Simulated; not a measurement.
# Cu4Sn2, PBE: a self-consistent calculation at fixed positions

Program: an electronic-structure code (development build), plane waves with its own PAW datasets. The cell is a known structure type with other elements put in, then strained and with its atoms displaced. It was generated, and needn't be a real material.

## Input

Lengths are in Å, energies in eV and positions fractional. Keys for the starting density, mixing and convergence are left out.

```yaml
crystal:
  lattice:
    - [-0.026898, 3.919479, 3.807234]
    - [3.853892, -0.084199, 3.864535]
    - [3.763271, 3.88616, 0.006421]
  atoms:
    - { symbol: Cu, position: [0.912399, 0.004113, 0.047686] }
    - { symbol: Cu, position: [0.544705, 0.961228, 0.990676] }
    - { symbol: Cu, position: [0.906942, 0.052047, 0.527758] }
    - { symbol: Cu, position: [0.017673, 0.492058, 0.966628] }
    - { symbol: Sn, position: [0.298599, 0.415164, 0.447211] }
    - { symbol: Sn, position: [0.604921, 0.693142, 0.634348] }
kpoints:
  mp_grid: { grid: [4, 4, 4], shift: [0.0, 0.5, 0.5] }
magnetization:
  spin_polarized: false
scf:
  occupations: { method: fermi_dirac }
  lower_state_search: "off"
hamiltonian:
  pseudopotentials: { kind: paw }
  xc: pbe
basis:
  ecutwfc: 420
```

## Result

- Free energy: -38547.4134 eV per cell, -6424.5689 eV per atom (its zero depends on the PAW datasets)
- Energy extrapolated to zero smearing: -38547.3811 eV per cell
- Valence electrons: 104
- k-points at the start of the run: 32
- Spin: not polarised

Electrons near each atom are the smooth valence density's integral over a sphere (radii in Å: Cu 1.40, Sn 1.40). The spheres may overlap, only waves up to 11 Å⁻¹ are summed, and the values aren't ionic charges.

| Atom | Electrons |
|---|---|
| Cu 1 | 18.37 |
| Cu 2 | 18.53 |
| Cu 3 | 18.41 |
| Cu 4 | 18.34 |
| Sn 5 | 12.15 |
| Sn 6 | 12.12 |

Long-wave Fourier components of the smooth valence density, as its integral over the cell times exp(-iG·r), in electrons:

| h k l | d, Å | Re | Im |
|---|---|---|---|
| 0 1 0 | 4.552 | 19.2 | 1.97 |
| 1 0 0 | 4.463 | 17.1 | 17.1 |
| 1 1 1 | 4.424 | -18.3 | -5.07 |
| 0 0 1 | 4.412 | 15.4 | 6.87 |
| 1 0 1 | 3.943 | 1.56 | 2.75 |
| 1 1 0 | 3.832 | -7.72 | 13.9 |
| 0 1 1 | 3.820 | 2.69 | 2.03 |
| 1 -1 0 | 2.786 | 6.49 | 37.2 |
| 0 1 -1 | 2.766 | 14.0 | 9.50 |
| 2 1 1 | 2.731 | -15.9 | -3.17 |
| 1 2 1 | 2.728 | -11.5 | 13.9 |
| 1 1 2 | 2.704 | -11.6 | -0.68 |
| 1 0 -1 | 2.684 | 10.7 | 8.35 |
| 1 -1 1 | 2.397 | -30.9 | -3.82 |

This state isn't known to be the ground state.
